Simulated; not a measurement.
# O4Rb2Zr, PBE: a self-consistent calculation at fixed positions

Program: an electronic-structure code (development build), plane waves with its own PAW datasets. The cell is a known structure type with other elements put in, then strained and with its atoms displaced. It was generated, and needn't be a real material.

## Input

Lengths are in Å, energies in eV and positions fractional. Keys for the starting density, mixing and convergence are left out.

```yaml
crystal:
  lattice:
    - [0.010906, 4.321206, -0.028632]
    - [4.392787, 0.010906, 0.00564]
    - [2.193306, 2.209417, -6.513489]
  atoms:
    - { symbol: O, position: [0.169322, 0.193465, 0.706227] }
    - { symbol: O, position: [0.873544, 0.843283, 0.317742] }
    - { symbol: O, position: [0.507712, 0.092112, 0.983816] }
    - { symbol: O, position: [0.071571, 0.509212, 0.013228] }
    - { symbol: Rb, position: [0.3335, 0.36019, 0.311762] }
    - { symbol: Rb, position: [0.676987, 0.624959, 0.681131] }
    - { symbol: Zr, position: [0.993174, 0.968838, 0.023332] }
kpoints:
  mp_grid: { grid: [5, 4, 3], shift: [0.5, 0.0, 0.0] }
magnetization:
  spin_polarized: false
scf:
  occupations: { method: fermi_dirac }
  lower_state_search: "off"
hamiltonian:
  pseudopotentials: { kind: paw }
  xc: pbe
basis:
  ecutwfc: 420
```

## Result

- Free energy: -12990.2392 eV per cell, -1855.7485 eV per atom (its zero depends on the PAW datasets)
- Energy extrapolated to zero smearing: -12990.0855 eV per cell
- Valence electrons: 54
- k-points at the start of the run: 31
- Spin: not polarised

Electrons near each atom are the smooth valence density's integral over a sphere (radii in Å: O 0.95, Rb 1.40, Zr 1.40). The spheres may overlap, only waves up to 11 Å⁻¹ are summed, and the values aren't ionic charges.

| Atom | Electrons |
|---|---|
| O 1 | 5.49 |
| O 2 | 5.64 |
| O 3 | 5.54 |
| O 4 | 5.57 |
| Rb 5 | 7.52 |
| Rb 6 | 7.56 |
| Zr 7 | 10.41 |

Long-wave Fourier components of the smooth valence density, as its integral over the cell times exp(-iG·r), in electrons:

| h k l | d, Å | Re | Im |
|---|---|---|---|
| 0 0 1 | 6.502 | 11.4 | -1.16 |
| 0 1 0 | 4.165 | 3.75 | -1.92 |
| 0 1 1 | 4.158 | 9.57 | -3.03 |
| 1 0 1 | 4.117 | 5.50 | -4.94 |
| 1 0 0 | 4.084 | 8.04 | -2.34 |
| 0 0 2 | 3.251 | 1.80 | -0.83 |
| 0 1 -1 | 3.089 | 3.76 | -0.38 |
| 1 1 1 | 3.088 | 15.6 | 2.80 |
| 0 1 2 | 3.081 | 6.24 | 1.73 |
| 1 0 2 | 3.081 | 4.82 | -2.28 |
| 1 -1 0 | 3.073 | 15.2 | -2.36 |
| 1 0 -1 | 3.040 | 5.38 | 0.24 |
| 1 1 2 | 2.798 | -7.23 | 4.73 |
| 1 -1 1 | 2.790 | -7.62 | -1.74 |

This state isn't known to be the ground state.
